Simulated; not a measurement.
# F8Na2Au2, r2SCAN: a self-consistent calculation at fixed positions

Program: an electronic-structure code (development build), plane waves with its own PAW datasets. The cell is a slab in vacuum. It was generated, and needn't be a real material.

## Input

Lengths are in Å, energies in eV and positions fractional. Keys for the starting density, mixing and convergence are left out.

```yaml
crystal:
  lattice:
    - [6.651527, 0.0, 0.0]
    - [2.427717, 5.123994, 0.0]
    - [0.0, 0.0, 12.955349]
  atoms:
    - { symbol: F, position: [0.918299, 0.713087, 0.163294] }
    - { symbol: F, position: [0.992978, 0.181407, 0.221599] }
    - { symbol: F, position: [0.768025, 0.43205, 0.026252] }
    - { symbol: F, position: [0.142726, 0.756144, 0.360809] }
    - { symbol: F, position: [0.563151, 0.541568, 0.251053] }
    - { symbol: F, position: [0.627571, 0.010517, 0.308489] }
    - { symbol: F, position: [0.412928, 0.97171, 0.117947] }
    - { symbol: F, position: [0.335489, 0.505522, 0.057538] }
    - { symbol: Na, position: [0.672502, 0.165625, 0.138321] }
    - { symbol: Na, position: [0.885609, 0.549232, 0.334185] }
    - { symbol: Au, position: [0.032953, 0.479804, 0.042264] }
    - { symbol: Au, position: [0.270045, 0.87083, 0.236944] }
kpoints:
  mp_grid: { grid: [3, 4, 1], shift: [0.5, 0.0, 0.0] }
magnetization:
  spin_polarized: false
scf:
  occupations: { method: gaussian, width: 0.2348 }
  lower_state_search: "off"
hamiltonian:
  pseudopotentials: { kind: paw }
  xc: r2scan
basis:
  ecutwfc: 500
```

## Result

- Free energy: -35777.1354 eV per cell, -2981.4280 eV per atom (its zero depends on the PAW datasets)
- Energy extrapolated to zero smearing: -35777.0744 eV per cell
- Valence electrons: 112
- k-points at the start of the run: 7
- Spin: not polarised

Electrons near each atom are the smooth valence density's integral over a sphere (radii in Å: F 0.96, Na 1.40, Au 1.40). The spheres may overlap, only waves up to 11 Å⁻¹ are summed, and the values aren't ionic charges.

| Atom | Electrons |
|---|---|
| F 1 | 6.64 |
| F 2 | 6.72 |
| F 3 | 6.71 |
| F 4 | 6.64 |
| F 5 | 6.66 |
| F 6 | 6.56 |
| F 7 | 6.65 |
| F 8 | 6.63 |
| Na 9 | 8.25 |
| Na 10 | 8.17 |
| Au 11 | 17.79 |
| Au 12 | 17.83 |

Long-wave Fourier components of the smooth valence density, as the integral over the cell of the density times exp(-iG·r), in electrons:

| h k l | d, Å | Re | Im |
|---|---|---|---|
| 0 0 1 | 12.955 | 36.7 | -77.2 |
| 0 0 2 | 6.478 | -17.8 | -22.5 |
| 1 0 0 | 6.011 | 13.3 | -4.05 |
| 1 0 1 | 5.453 | 2.16 | -4.18 |
| 1 0 -1 | 5.453 | 9.99 | 2.94 |
| 1 1 0 | 5.133 | -3.13 | -8.27 |
| 0 1 0 | 5.124 | -12.4 | 11.9 |
| 1 1 1 | 4.772 | -18.5 | -6.29 |
| 1 1 -1 | 4.772 | -0.72 | 4.15 |
| 0 1 1 | 4.765 | -3.92 | -15.3 |
| 0 1 -1 | 4.765 | -31.1 | -4.09 |
| 1 0 2 | 4.406 | 7.72 | 5.35 |
| 1 0 -2 | 4.406 | 11.7 | 0.63 |
| 0 0 3 | 4.318 | 14.2 | -2.78 |

This state isn't known to be the ground state.
